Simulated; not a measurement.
# CH2F2, r2SCAN: a self-consistent calculation at fixed positions

Program: an electronic-structure code (development build), plane waves with its own PAW datasets. The system is an isolated atom, molecule or cluster in a periodic box.

## Input

Lengths are in Å, energies in eV and positions fractional. Keys for the starting density, mixing and convergence are left out.

```yaml
crystal:
  lattice:
    - [9.410518, 0.0, 0.0]
    - [0.0, 9.446837, 0.0]
    - [0.0, 0.0, 9.298445]
  atoms:
    - { symbol: C, position: [0.477886758, 0.502841828, 0.475994501] }
    - { symbol: H, position: [0.440444848, 0.508046708, 0.593055743] }
    - { symbol: H, position: [0.402097805, 0.551241451, 0.406944257] }
    - { symbol: F, position: [0.597902195, 0.599448086, 0.479276599] }
    - { symbol: F, position: [0.531739539, 0.400551914, 0.431754552] }
kpoints:
  mp_grid: { grid: [1, 1, 1], shift: [0.0, 0.0, 0.0] }
magnetization:
  spin_polarized: false
scf:
  occupations: { method: fermi_dirac }
  lower_state_search: "off"
hamiltonian:
  pseudopotentials: { kind: paw }
  xc: r2scan
basis:
  ecutwfc: 500
```

## Result

- Free energy: -1901.1484 eV per cell, -380.2297 eV per atom (its zero depends on the PAW datasets)
- Energy extrapolated to zero smearing: -1901.1484 eV per cell
- Valence electrons: 20
- k-points at the start of the run: 1
- Spin: not polarised

Electrons near each atom are the smooth valence density's integral over a sphere (radii in Å: C 1.06, H 0.66, F 0.96). The spheres may overlap, only waves up to 11 Å⁻¹ are summed, and the values aren't ionic charges.

| Atom | Electrons |
|---|---|
| C 1 | 5.91 |
| H 2 | 0.84 |
| H 3 | 0.94 |
| F 4 | 6.81 |
| F 5 | 7.12 |

Long-wave Fourier components of the smooth valence density, as its integral over the cell times exp(-iG·r), in electrons:

| h k l | d, Å | Re | Im |
|---|---|---|---|
| 0 1 0 | 9.447 | -16.6 | 0.51 |
| 1 0 0 | 9.411 | -17.6 | 4.09 |
| 0 0 1 | 9.298 | -18.2 | -4.29 |
| 1 1 0 | 6.667 | 13.2 | -2.78 |
| 1 -1 0 | 6.667 | 16.0 | -3.23 |
| 0 1 1 | 6.627 | 14.2 | 2.68 |
| 0 1 -1 | 6.627 | 16.1 | -4.19 |
| 1 0 1 | 6.614 | 16.9 | -0.08 |
| 1 0 -1 | 6.614 | 15.1 | -7.83 |
| 1 1 1 | 5.418 | -11.6 | -0.22 |
| 1 1 -1 | 5.418 | -12.2 | 6.17 |
| 1 -1 1 | 5.418 | -16.4 | -0.11 |
| 1 -1 -1 | 5.418 | -13.0 | 5.89 |
| 0 2 0 | 4.723 | 8.41 | -0.82 |

This state isn't known to be the ground state.
